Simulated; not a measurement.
# Ni2TiSn, a composed functional: a self-consistent calculation at fixed positions

Program: an electronic-structure code (development build), plane waves with its own PAW datasets. The cell is strained, with displaced atoms. It was generated, and needn't be a real material.

## Input

Lengths are in Å, energies in eV and positions fractional. Keys for the starting density, mixing and convergence are left out.

```yaml
crystal:
  lattice:
    - [-0.027372, 3.081458, 3.066297]
    - [3.035829, 0.03779, 3.001134]
    - [3.083802, 3.064268, -0.010183]
  atoms:
    - { symbol: Ni, position: [0.277706, 0.211155, 0.216556] }
    - { symbol: Ni, position: [0.697336, 0.730379, 0.738069] }
    - { symbol: Ti, position: [0.461182, 0.534584, 0.526389] }
    - { symbol: Sn, position: [0.000894, 0.993477, 0.959697] }
kpoints:
  mp_grid: { grid: [5, 5, 5], shift: [0.0, 0.0, 0.5] }
magnetization:
  spin_polarized: false
scf:
  occupations: { method: cold, width: 0.0116 }
  lower_state_search: "off"
hamiltonian:
  pseudopotentials: { kind: paw }
  xc: { exchange: rpw86, correlation: vwn5 }
basis:
  ecutwfc: 420
```

## Result

- Free energy: -20470.6137 eV per cell, -5117.6534 eV per atom (its zero depends on the PAW datasets)
- Energy extrapolated to zero smearing: -20470.6136 eV per cell
- Valence electrons: 62
- k-points at the start of the run: 63
- Spin: not polarised

Electrons near each atom are the smooth valence density's integral over a sphere (radii in Å: Ni 1.38, Ti 1.40, Sn 1.40). The spheres may overlap, only waves up to 11 Å⁻¹ are summed, and the values aren't ionic charges.

| Atom | Electrons |
|---|---|
| Ni 1 | 17.93 |
| Ni 2 | 17.95 |
| Ti 3 | 11.14 |
| Sn 4 | 12.65 |

Long-wave Fourier components of the smooth valence density, as the integral over the cell of the density times exp(-iG·r), in electrons:

| h k l | d, Å | Re | Im |
|---|---|---|---|
| 1 0 0 | 3.570 | -6.06 | -2.66 |
| 0 0 1 | 3.543 | 2.84 | 4.01 |
| 1 1 1 | 3.528 | 4.11 | 5.26 |
| 0 1 0 | 3.470 | 2.95 | 2.48 |
| 0 1 1 | 3.073 | -11.1 | -9.28 |
| 1 0 1 | 3.054 | -11.0 | -3.35 |
| 1 1 0 | 3.038 | -10.4 | -6.56 |
| 1 0 -1 | 2.188 | 32.0 | -0.71 |
| 1 1 2 | 2.174 | 29.2 | 13.1 |
| 2 1 1 | 2.173 | 29.4 | 11.9 |
| 1 -1 0 | 2.158 | 31.7 | -0.14 |
| 0 1 -1 | 2.134 | 32.9 | -0.54 |
| 1 2 1 | 2.134 | 28.6 | 12.3 |
| 0 1 2 | 1.863 | -3.17 | 3.03 |

This state isn't known to be the ground state. Spin polarisation was switched off, and a magnetic state may lie much lower.
